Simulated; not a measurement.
# Se8Sb2K6, r2SCAN: a self-consistent calculation at fixed positions

Program: an electronic-structure code (development build), plane waves with its own PAW datasets. The cell matches entry 7222866 of the Crystallography Open Database, at 1.032 times its volume per atom.

## Input

Lengths are in Å, energies in eV and positions fractional. Keys for the starting density, mixing and convergence are left out.

```yaml
crystal:
  lattice:
    - [5.7480636, 3.31864642, 4.58025921]
    - [-5.7480636, 3.31864642, 4.58025921]
    - [0.0, -6.63729283, 4.58025921]
  atoms:
    - { symbol: Se, position: [0.8181, 0.8181, 0.8181] }
    - { symbol: Se, position: [0.3181, 0.3181, 0.3181] }
    - { symbol: Sb, position: [0.0, 0.0, 0.0] }
    - { symbol: Sb, position: [0.5, 0.5, 0.5] }
    - { symbol: K, position: [0.4689, 0.5214, 0.9992] }
    - { symbol: K, position: [0.9992, 0.4689, 0.5214] }
    - { symbol: K, position: [0.5214, 0.9992, 0.4689] }
    - { symbol: K, position: [0.4992, 0.0214, 0.9689] }
    - { symbol: K, position: [0.0214, 0.9689, 0.4992] }
    - { symbol: K, position: [0.9689, 0.4992, 0.0214] }
    - { symbol: Se, position: [0.1932, 0.8238, 0.1639] }
    - { symbol: Se, position: [0.1639, 0.1932, 0.8238] }
    - { symbol: Se, position: [0.8238, 0.1639, 0.1932] }
    - { symbol: Se, position: [0.6639, 0.3238, 0.6932] }
    - { symbol: Se, position: [0.3238, 0.6932, 0.6639] }
    - { symbol: Se, position: [0.6932, 0.6639, 0.3238] }
kpoints:
  mp_grid: { grid: [3, 3, 3], shift: [0.0, 0.0, 0.0] }
magnetization:
  spin_polarized: false
scf:
  occupations: { method: fermi_dirac, width: 0.0943 }
  lower_state_search: "off"
hamiltonian:
  pseudopotentials: { kind: paw }
  xc: r2scan
basis:
  ecutwfc: 500
```

## Result

- Free energy: -66094.6606 eV per cell, -4130.9163 eV per atom (its zero depends on the PAW datasets)
- Energy extrapolated to zero smearing: -66094.6606 eV per cell
- Valence electrons: 212
- k-points at the start of the run: 6
- Spin: not polarised

Electrons near each atom are the smooth valence density's integral over a sphere (radii in Å: Se 1.40, Sb 1.40, K 1.40). The spheres may overlap, only waves up to 11 Å⁻¹ are summed, and the values aren't ionic charges.

| Atom | Electrons |
|---|---|
| Se 1 | 15.04 |
| Se 2 | 15.04 |
| Sb 3 | 13.16 |
| Sb 4 | 13.16 |
| K 5 | 7.82 |
| K 6 | 7.82 |
| K 7 | 7.82 |
| K 8 | 7.82 |
| K 9 | 7.82 |
| K 10 | 7.82 |
| Se 11 | 15.03 |
| Se 12 | 15.03 |
| Se 13 | 15.03 |
| Se 14 | 15.03 |
| Se 15 | 15.03 |
| Se 16 | 15.03 |

Long-wave Fourier components of the smooth valence density, as the integral over the cell of the density times exp(-iG·r), in electrons:

| h k l | d, Å | Re | Im |
|---|---|---|---|
| 0 1 -1 | 5.748 | 31.8 | 0.00 |
| 1 0 -1 | 5.748 | 31.8 | 0.00 |
| 1 -1 0 | 5.748 | 31.8 | 0.00 |
| 1 0 1 | 5.655 | 30.9 | -1.73 |
| 0 1 1 | 5.655 | 30.9 | -1.73 |
| 1 1 0 | 5.655 | 30.9 | -1.73 |
| 0 0 2 | 4.031 | -6.14 | 2.03 |
| 2 0 0 | 4.031 | -6.14 | 2.03 |
| 0 2 0 | 4.031 | -6.14 | 2.03 |
| 0 1 -2 | 3.629 | -6.84 | 2.08 |
| 1 0 -2 | 3.629 | 6.84 | -2.08 |
| 2 0 -1 | 3.629 | -6.84 | -2.08 |
| 2 -1 0 | 3.629 | 6.84 | 2.08 |
| 0 2 -1 | 3.629 | 6.84 | 2.08 |

This state isn't known to be the ground state.
